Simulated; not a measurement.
# O8V2Yb2, r2SCAN: a self-consistent calculation at fixed positions

Program: an electronic-structure code (development build), plane waves with its own PAW datasets. The cell is strained, with displaced atoms. It was generated, and needn't be a real material.

## Input

Lengths are in Å, energies in eV and positions fractional. Keys for the starting density, mixing and convergence are left out.

```yaml
crystal:
  lattice:
    - [-3.28184513, 3.51912675, 3.08148281]
    - [3.29259732, -3.45086648, 3.01649777]
    - [3.38199365, 3.551015, -3.00434761]
  atoms:
    - { symbol: O, position: [0.53681262, 0.3510948, 0.18580161] }
    - { symbol: O, position: [0.09535445, 0.41613435, 0.30410073] }
    - { symbol: O, position: [0.13821537, 0.34928391, 0.80749854] }
    - { symbol: O, position: [0.11352544, 0.79680794, 0.67976565] }
    - { symbol: O, position: [0.19502968, 0.87643421, 0.29753516] }
    - { symbol: O, position: [0.66554854, 0.46005498, 0.82472341] }
    - { symbol: O, position: [0.58043554, 0.88578859, 0.68683661] }
    - { symbol: O, position: [0.64457011, 0.84683405, 0.17774939] }
    - { symbol: V, position: [0.504125, 0.50471446, 0.01298173] }
    - { symbol: V, position: [0.2355033, 0.73296013, 0.49883176] }
    - { symbol: Yb, position: [0.02023869, 0.00149693, 0.00722272] }
    - { symbol: Yb, position: [0.74329119, 0.22058384, 0.49366475] }
kpoints:
  mp_grid: { grid: [4, 4, 4], shift: [0.5, 0.0, 0.0] }
magnetization:
  spin_polarized: false
scf:
  occupations: { method: fermi_dirac, width: 0.0875 }
  lower_state_search: standard
hamiltonian:
  pseudopotentials: { kind: paw }
  xc: r2scan
basis:
  ecutwfc: 500
```

## Result

- Free energy: -38003.1533 eV per cell, -3166.9294 eV per atom (its zero depends on the PAW datasets)
- Energy extrapolated to zero smearing: -38002.9221 eV per cell
- Valence electrons: 122
- k-points at the start of the run: 32
- Spin: not polarised

Electrons near each atom are the smooth valence density's integral over a sphere (radii in Å: O 0.95, V 1.40, Yb 1.40). The spheres may overlap, only waves up to 11 Å⁻¹ are summed, and the values aren't ionic charges.

| Atom | Electrons |
|---|---|
| O 1 | 5.97 |
| O 2 | 6.11 |
| O 3 | 5.75 |
| O 4 | 6.25 |
| O 5 | 5.87 |
| O 6 | 5.88 |
| O 7 | 5.81 |
| O 8 | 6.00 |
| V 9 | 16.48 |
| V 10 | 17.93 |
| Yb 11 | 22.04 |
| Yb 12 | 22.14 |

Long-wave Fourier components of the smooth valence density, as its integral over the cell times exp(-iG·r), in electrons:

| h k l | d, Å | Re | Im |
|---|---|---|---|
| 0 0 1 | 4.923 | 1.01 | -2.93 |
| 1 -1 0 | 4.782 | -2.11 | 1.13 |
| 1 0 0 | 4.667 | 7.25 | 4.20 |
| 0 1 -1 | 4.567 | 3.93 | 5.30 |
| 0 1 0 | 4.508 | 8.29 | -4.87 |
| 1 0 -1 | 4.494 | 5.48 | -7.54 |
| 1 -1 1 | 3.533 | 57.9 | -5.83 |
| 1 -1 -1 | 3.336 | 57.3 | -3.92 |
| 1 1 -1 | 3.048 | -2.91 | -5.85 |
| 1 0 1 | 2.831 | 1.98 | -3.22 |
| 0 1 -2 | 2.782 | 2.30 | -0.45 |
| 2 -1 0 | 2.773 | -0.95 | -5.09 |
| 0 1 1 | 2.742 | -0.13 | 1.64 |
| 1 -2 1 | 2.734 | 7.37 | 0.95 |

This state isn't known to be the ground state.
